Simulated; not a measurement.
# Ga2Ca, RPBE: a self-consistent calculation at fixed positions

Program: an electronic-structure code (development build), plane waves with its own PAW datasets. The cell is a known structure type with other elements put in, then strained and with its atoms displaced. It was generated, and needn't be a real material.

## Input

Lengths are in Å, energies in eV and positions fractional. Keys for the starting density, mixing and convergence are left out.

```yaml
crystal:
  lattice:
    - [0.044568, 3.372863, 3.383542]
    - [3.408054, 0.004095, 3.424014]
    - [3.37162, 3.376902, 0.04053]
  atoms:
    - { symbol: Ga, position: [0.518777, 0.488067, 0.491743] }
    - { symbol: Ca, position: [0.996384, 0.001276, 0.957357] }
    - { symbol: Ga, position: [0.25281, 0.216618, 0.271646] }
kpoints:
  mp_grid: { grid: [5, 5, 5], shift: [0.0, 0.5, 0.0] }
magnetization:
  spin_polarized: false
scf:
  occupations: { method: cold, width: 0.018 }
  lower_state_search: "off"
hamiltonian:
  pseudopotentials: { kind: paw }
  xc: rpbe
basis:
  ecutwfc: 420
```

## Result

- Free energy: -9399.2362 eV per cell, -3133.0787 eV per atom (its zero depends on the PAW datasets)
- Energy extrapolated to zero smearing: -9399.2362 eV per cell
- Valence electrons: 36
- k-points at the start of the run: 63
- Spin: not polarised

Electrons near each atom are the smooth valence density's integral over a sphere (radii in Å: Ga 1.40, Ca 1.40). The spheres may overlap, only waves up to 11 Å⁻¹ are summed, and the values aren't ionic charges.

| Atom | Electrons |
|---|---|
| Ga 1 | 11.80 |
| Ca 2 | 8.50 |
| Ga 3 | 12.00 |

Long-wave Fourier components of the smooth valence density, as its integral over the cell times exp(-iG·r), in electrons:

| h k l | d, Å | Re | Im |
|---|---|---|---|
| 1 1 1 | 3.931 | -4.39 | 12.2 |
| 0 1 0 | 3.924 | -1.36 | -11.0 |
| 0 0 1 | 3.868 | -5.19 | -8.92 |
| 1 0 0 | 3.862 | -3.68 | -8.93 |
| 1 1 0 | 3.383 | 6.26 | -2.17 |
| 1 0 1 | 3.373 | 5.90 | 2.61 |
| 0 1 1 | 3.367 | 5.82 | 2.08 |
| 1 2 1 | 2.416 | 20.0 | 3.98 |
| 0 1 -1 | 2.389 | 19.6 | 1.64 |
| 2 1 1 | 2.388 | 19.9 | 0.79 |
| 1 1 2 | 2.386 | 19.5 | 2.17 |
| 1 -1 0 | 2.380 | 19.8 | -3.14 |
| 1 0 -1 | 2.358 | 19.6 | -1.46 |
| 2 2 1 | 2.052 | -1.68 | -5.40 |

This state isn't known to be the ground state.
